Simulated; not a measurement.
# Cu6P10, r2SCAN: a self-consistent calculation at fixed positions

Program: an electronic-structure code (development build), plane waves with its own PAW datasets. The cell is a known structure type with other elements put in, then strained and with its atoms displaced. It was generated, and needn't be a real material.

## Input

Lengths are in Å, energies in eV and positions fractional. Keys for the starting density, mixing and convergence are left out.

```yaml
crystal:
  lattice:
    - [7.219907, -0.026344, 0.137626]
    - [-0.022799, 5.759519, -0.100616]
    - [0.114096, -0.096387, 5.85752]
  atoms:
    - { symbol: Cu, position: [0.99917, 0.161767, 0.497019] }
    - { symbol: Cu, position: [0.459466, 0.810548, 0.019347] }
    - { symbol: Cu, position: [0.278454, 0.315816, 0.021613] }
    - { symbol: Cu, position: [0.235101, 0.698534, 0.522067] }
    - { symbol: Cu, position: [0.720187, 0.352739, 0.014312] }
    - { symbol: Cu, position: [0.763121, 0.667449, 0.500824] }
    - { symbol: P, position: [0.021, 0.80727, 0.007354] }
    - { symbol: P, position: [0.477501, 0.211974, 0.516567] }
    - { symbol: P, position: [0.016921, 0.793415, 0.371627] }
    - { symbol: P, position: [0.50036, 0.145914, 0.858261] }
    - { symbol: P, position: [0.994707, 0.177675, 0.828374] }
    - { symbol: P, position: [0.502465, 0.803942, 0.388011] }
    - { symbol: P, position: [0.217343, 0.341005, 0.364784] }
    - { symbol: P, position: [0.259658, 0.693678, 0.877138] }
    - { symbol: P, position: [0.729359, 0.298953, 0.373055] }
    - { symbol: P, position: [0.765692, 0.654138, 0.869616] }
kpoints:
  mp_grid: { grid: [3, 3, 3], shift: [0.5, 0.0, 0.5] }
magnetization:
  spin_polarized: false
scf:
  occupations: { method: fermi_dirac }
  lower_state_search: "off"
hamiltonian:
  pseudopotentials: { kind: paw }
  xc: r2scan
basis:
  ecutwfc: 500
```

## Result

- Free energy: -47372.5600 eV per cell, -2960.7850 eV per atom (its zero depends on the PAW datasets)
- Energy extrapolated to zero smearing: -47372.4393 eV per cell
- Valence electrons: 164
- k-points at the start of the run: 14
- Spin: not polarised

Electrons near each atom are the smooth valence density's integral over a sphere (radii in Å: Cu 1.40, P 1.39). The spheres may overlap, only waves up to 11 Å⁻¹ are summed, and the values aren't ionic charges.

| Atom | Electrons |
|---|---|
| Cu 1 | 19.64 |
| Cu 2 | 19.53 |
| Cu 3 | 19.24 |
| Cu 4 | 19.67 |
| Cu 5 | 19.38 |
| Cu 6 | 19.34 |
| P 7 | 5.22 |
| P 8 | 5.15 |
| P 9 | 5.56 |
| P 10 | 5.25 |
| P 11 | 4.87 |
| P 12 | 4.85 |
| P 13 | 5.31 |
| P 14 | 6.18 |
| P 15 | 5.09 |
| P 16 | 5.13 |

Long-wave Fourier components of the smooth valence density, as its integral over the cell times exp(-iG·r), in electrons:

| h k l | d, Å | Re | Im |
|---|---|---|---|
| 1 0 0 | 7.216 | -2.37 | -5.76 |
| 0 0 1 | 5.852 | -1.36 | -2.73 |
| 0 1 0 | 5.757 | -14.3 | 3.73 |
| 1 0 1 | 4.633 | -35.6 | -2.36 |
| 1 -1 0 | 4.515 | -0.53 | 7.83 |
| 1 1 0 | 4.486 | 8.36 | -23.8 |
| 1 0 -1 | 4.462 | -36.4 | -6.49 |
| 0 1 -1 | 4.175 | -2.12 | -24.0 |
| 0 1 1 | 4.036 | -8.07 | -21.2 |
| 1 -1 1 | 3.665 | -8.76 | -6.79 |
| 2 0 0 | 3.608 | -26.1 | 5.95 |
| 1 1 -1 | 3.564 | -6.11 | -2.44 |
| 1 1 1 | 3.556 | -8.73 | 1.80 |
| 1 -1 -1 | 3.490 | -11.1 | -2.13 |

This state isn't known to be the ground state.
